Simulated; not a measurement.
# Re6Pt2, a composed functional: a self-consistent calculation at fixed positions

Program: an electronic-structure code (development build), plane waves with its own PAW datasets. The cell is a known structure type with other elements put in, at an estimated volume. It was generated, and needn't be a real material.

## Input

Lengths are in Å, energies in eV and positions fractional. Keys for the starting density, mixing and convergence are left out.

```yaml
crystal:
  lattice:
    - [4.860227, 0.0, 0.0]
    - [0.0, 4.860227, 0.0]
    - [0.0, 0.0, 4.860227]
  atoms:
    - { symbol: Re, position: [0.25, 0.0, 0.5] }
    - { symbol: Re, position: [0.5, 0.75, 0.0] }
    - { symbol: Re, position: [0.75, 0.0, 0.5] }
    - { symbol: Re, position: [0.5, 0.25, 0.0] }
    - { symbol: Re, position: [0.0, 0.5, 0.75] }
    - { symbol: Re, position: [0.0, 0.5, 0.25] }
    - { symbol: Pt, position: [0.0, 0.0, 0.0] }
    - { symbol: Pt, position: [0.5, 0.5, 0.5] }
kpoints:
  mp_grid: { grid: [4, 4, 4], shift: [0.0, 0.0, 0.0] }
magnetization:
  spin_polarized: false
scf:
  occupations: { method: fermi_dirac }
  lower_state_search: "off"
hamiltonian:
  pseudopotentials: { kind: paw }
  xc: { exchange: { rpbe: 0.35, pbe: 0.65 }, correlation: pbe }
basis:
  ecutwfc: 420
```

## Result

- Free energy: -90289.7222 eV per cell, -11286.2153 eV per atom (its zero depends on the PAW datasets)
- Energy extrapolated to zero smearing: -90289.6534 eV per cell
- Valence electrons: 126
- k-points at the start of the run: 10
- Spin: not polarised

Electrons near each atom are the smooth valence density's integral over a sphere (radii in Å: Re 1.40, Pt 1.40). The spheres may overlap, only waves up to 11 Å⁻¹ are summed, and the values aren't ionic charges.

| Atom | Electrons |
|---|---|
| Re 1 | 14.04 |
| Re 2 | 14.04 |
| Re 3 | 14.04 |
| Re 4 | 14.04 |
| Re 5 | 14.04 |
| Re 6 | 14.04 |
| Pt 7 | 17.54 |
| Pt 8 | 17.54 |

Long-wave Fourier components of the smooth valence density, as its integral over the cell times exp(-iG·r), in electrons:

| h k l | d, Å | Re | Im |
|---|---|---|---|
| 0 1 1 | 3.437 | 5.47 | 0.00 |
| 0 1 -1 | 3.437 | 5.47 | 0.00 |
| 1 0 1 | 3.437 | 5.47 | 0.00 |
| 1 0 -1 | 3.437 | 5.47 | 0.00 |
| 1 1 0 | 3.437 | 5.47 | 0.00 |
| 1 -1 0 | 3.437 | 5.47 | 0.00 |
| 0 0 2 | 2.430 | 29.9 | 0.00 |
| 0 2 0 | 2.430 | 29.9 | 0.00 |
| 2 0 0 | 2.430 | 29.9 | 0.00 |
| 0 1 2 | 2.174 | 21.0 | 0.00 |
| 0 1 -2 | 2.174 | 21.0 | 0.00 |
| 0 2 1 | 2.174 | -21.0 | 0.00 |
| 0 2 -1 | 2.174 | -21.0 | 0.00 |
| 1 0 2 | 2.174 | -21.0 | 0.00 |

This state isn't known to be the ground state.
